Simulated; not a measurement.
# AuYbO2, PBE: a self-consistent calculation at fixed positions

Program: an electronic-structure code (development build), plane waves with its own PAW datasets. The cell is a known structure type with other elements put in, then strained and with its atoms displaced. It was generated, and needn't be a real material.

## Input

Lengths are in Å, energies in eV and positions fractional. Keys for the starting density, mixing and convergence are left out.

```yaml
crystal:
  lattice:
    - [3.311741, 0.007422, 0.028505]
    - [-1.649443, 2.840442, -0.024468]
    - [-1.602404, 0.923098, 5.894959]
  atoms:
    - { symbol: Au, position: [0.002262, 0.997279, 0.978895] }
    - { symbol: Yb, position: [0.559392, 0.526037, 0.506162] }
    - { symbol: O, position: [0.108027, 0.905633, 0.316698] }
    - { symbol: O, position: [0.874599, 0.147725, 0.685339] }
kpoints:
  mp_grid: { grid: [6, 6, 3], shift: [0.5, 0.0, 0.5] }
magnetization:
  spin_polarized: false
scf:
  occupations: { method: fermi_dirac }
  lower_state_search: "off"
hamiltonian:
  pseudopotentials: { kind: paw }
  xc: pbe
basis:
  ecutwfc: 420
```

## Result

- Free energy: -28080.1448 eV per cell, -7020.0362 eV per atom (its zero depends on the PAW datasets)
- Energy extrapolated to zero smearing: -28080.0327 eV per cell
- Valence electrons: 55
- k-points at the start of the run: 54
- Spin: not polarised

Electrons near each atom are the smooth valence density's integral over a sphere (radii in Å: Au 1.40, Yb 1.40, O 0.95). The spheres may overlap, only waves up to 11 Å⁻¹ are summed, and the values aren't ionic charges.

| Atom | Electrons |
|---|---|
| Au 1 | 18.43 |
| Yb 2 | 22.61 |
| O 3 | 5.79 |
| O 4 | 6.00 |

Long-wave Fourier components of the smooth valence density, as its integral over the cell times exp(-iG·r), in electrons:

| h k l | d, Å | Re | Im |
|---|---|---|---|
| 0 0 1 | 5.912 | -9.30 | 3.00 |
| 0 0 2 | 2.956 | 21.5 | 1.90 |
| 1 0 0 | 2.836 | 2.67 | 5.98 |
| 1 -1 -1 | 2.812 | 2.64 | 2.60 |
| 0 1 0 | 2.811 | 1.51 | 1.71 |
| 1 -1 0 | 2.733 | 26.3 | -3.40 |
| 1 0 -1 | 2.719 | 27.6 | -6.43 |
| 0 1 1 | 2.703 | 28.2 | -2.02 |
| 1 0 1 | 2.420 | 15.3 | -4.90 |
| 0 1 -1 | 2.402 | 16.2 | -1.69 |
| 1 -1 -2 | 2.381 | 16.8 | -5.89 |
| 1 -1 1 | 2.245 | -10.9 | 2.66 |
| 1 0 -2 | 2.218 | -11.5 | 1.01 |
| 0 1 2 | 2.211 | -11.6 | 6.72 |

This state isn't known to be the ground state.
